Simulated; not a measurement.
# CuNiSb2, PBE: a self-consistent calculation at fixed positions

Program: an electronic-structure code (development build), plane waves with its own PAW datasets. The cell is disordered. It was generated, and needn't be a real material.

## Input

Lengths are in Å, energies in eV and positions fractional. Keys for the starting density, mixing and convergence are left out.

```yaml
crystal:
  lattice:
    - [4.779816, -0.556069, -0.553931]
    - [0.029388, 3.783003, 0.232722]
    - [1.01416, 0.444996, 4.384243]
  atoms:
    - { symbol: Cu, position: [0.675003, 0.66144, 0.68899] }
    - { symbol: Ni, position: [0.136939, 0.215331, 0.612603] }
    - { symbol: Sb, position: [0.098106, 0.618772, 0.062991] }
    - { symbol: Sb, position: [0.582922, 0.065839, 0.148634] }
kpoints:
  mp_grid: { grid: [4, 5, 4], shift: [0.5, 0.5, 0.5] }
magnetization:
  spin_polarized: false
scf:
  occupations: { method: fermi_dirac }
  lower_state_search: "off"
hamiltonian:
  pseudopotentials: { kind: paw }
  xc: pbe
basis:
  ecutwfc: 420
```

## Result

- Free energy: -25432.4604 eV per cell, -6358.1151 eV per atom (its zero depends on the PAW datasets)
- Energy extrapolated to zero smearing: -25432.4193 eV per cell
- Valence electrons: 67
- k-points at the start of the run: 40
- Spin: not polarised

Electrons near each atom are the smooth valence density's integral over a sphere (radii in Å: Cu 1.40, Ni 1.38, Sb 1.40). The spheres may overlap, only waves up to 11 Å⁻¹ are summed, and the values aren't ionic charges.

| Atom | Electrons |
|---|---|
| Cu 1 | 18.32 |
| Ni 2 | 17.27 |
| Sb 3 | 13.10 |
| Sb 4 | 13.05 |

Long-wave Fourier components of the smooth valence density, as the integral over the cell of the density times exp(-iG·r), in electrons:

| h k l | d, Å | Re | Im |
|---|---|---|---|
| 1 0 0 | 4.778 | 2.12 | 2.01 |
| 0 0 1 | 4.432 | -0.85 | 12.1 |
| 0 1 0 | 3.709 | -3.27 | 1.76 |
| 1 0 1 | 3.462 | -6.09 | 4.29 |
| 1 -1 0 | 3.137 | 8.83 | 5.13 |
| 0 1 1 | 3.122 | -3.97 | -0.32 |
| 1 0 -1 | 3.071 | 1.58 | -2.20 |
| 1 1 0 | 2.759 | -21.6 | -7.72 |
| 1 -1 -1 | 2.647 | -23.0 | -33.9 |
| 0 1 -1 | 2.630 | 2.71 | 16.6 |
| 1 1 1 | 2.582 | 29.3 | 15.5 |
| 1 -1 1 | 2.483 | -26.7 | 23.6 |
| 2 0 0 | 2.389 | -3.39 | -35.2 |
| 2 0 1 | 2.216 | 17.5 | -8.19 |

This state isn't known to be the ground state. Spin polarisation was switched off, and a magnetic state may lie much lower.
